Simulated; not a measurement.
# Tl2O4HoBr, r2SCAN: a self-consistent calculation at fixed positions

Program: an electronic-structure code (development build), plane waves with its own PAW datasets. The cell is a known structure type with other elements put in, at an estimated volume. It was generated, and needn't be a real material.

## Input

Lengths are in Å, energies in eV and positions fractional. Keys for the starting density, mixing and convergence are left out.

```yaml
crystal:
  lattice:
    - [3.82433283, 0.0, 0.0]
    - [0.0, 3.82433283, 0.0]
    - [0.0, 0.0, 9.04485187]
  atoms:
    - { symbol: Tl, position: [0.5, 0.5, 0.7284] }
    - { symbol: Tl, position: [0.5, 0.5, 0.2716] }
    - { symbol: O, position: [0.5, 0.0, 0.847] }
    - { symbol: O, position: [0.0, 0.5, 0.847] }
    - { symbol: O, position: [0.5, 0.0, 0.153] }
    - { symbol: O, position: [0.0, 0.5, 0.153] }
    - { symbol: Ho, position: [0.0, 0.0, 0.0] }
    - { symbol: Br, position: [0.0, 0.0, 0.5] }
kpoints:
  mp_grid: { grid: [5, 5, 2], shift: [0.5, 0.5, 0.0] }
magnetization:
  spin_polarized: false
scf:
  occupations: { method: fermi_dirac }
  lower_state_search: standard
hamiltonian:
  pseudopotentials: { kind: paw }
  xc: r2scan
basis:
  ecutwfc: 500
```

## Result

- Free energy: -39313.3165 eV per cell, -4914.1646 eV per atom (its zero depends on the PAW datasets)
- Energy extrapolated to zero smearing: -39313.1693 eV per cell
- Valence electrons: 78
- k-points at the start of the run: 26 (the crystal's symmetry wasn't imposed)
- Spin: not polarised

Electrons near each atom are the smooth valence density's integral over a sphere (radii in Å: Tl 1.40, O 0.95, Ho 1.40, Br 1.40). The spheres may overlap, only waves up to 11 Å⁻¹ are summed, and the values aren't ionic charges.

| Atom | Electrons |
|---|---|
| Tl 1 | 11.28 |
| Tl 2 | 11.28 |
| O 3 | 5.68 |
| O 4 | 5.68 |
| O 5 | 5.68 |
| O 6 | 5.68 |
| Ho 7 | 18.89 |
| Br 8 | 6.02 |

Long-wave Fourier components of the smooth valence density, as its integral over the cell times exp(-iG·r), in electrons:

| h k l | d, Å | Re | Im |
|---|---|---|---|
| 0 0 1 | 9.045 | 23.5 | 0.00 |
| 0 0 2 | 4.522 | -4.25 | 0.00 |
| 0 1 0 | 3.824 | 2.73 | 0.00 |
| 1 0 0 | 3.824 | 2.72 | 0.00 |
| 0 1 1 | 3.522 | 13.4 | 0.00 |
| 0 1 -1 | 3.522 | 13.4 | 0.00 |
| 1 0 1 | 3.522 | 13.4 | 0.00 |
| 1 0 -1 | 3.522 | 13.4 | 0.00 |
| 0 0 3 | 3.015 | -1.45 | 0.00 |
| 0 1 2 | 2.920 | 28.9 | 0.00 |
| 0 1 -2 | 2.920 | 28.9 | 0.00 |
| 1 0 2 | 2.920 | 28.9 | 0.00 |
| 1 0 -2 | 2.920 | 28.9 | 0.00 |
| 1 1 0 | 2.704 | 10.2 | 0.00 |

This state isn't known to be the ground state.
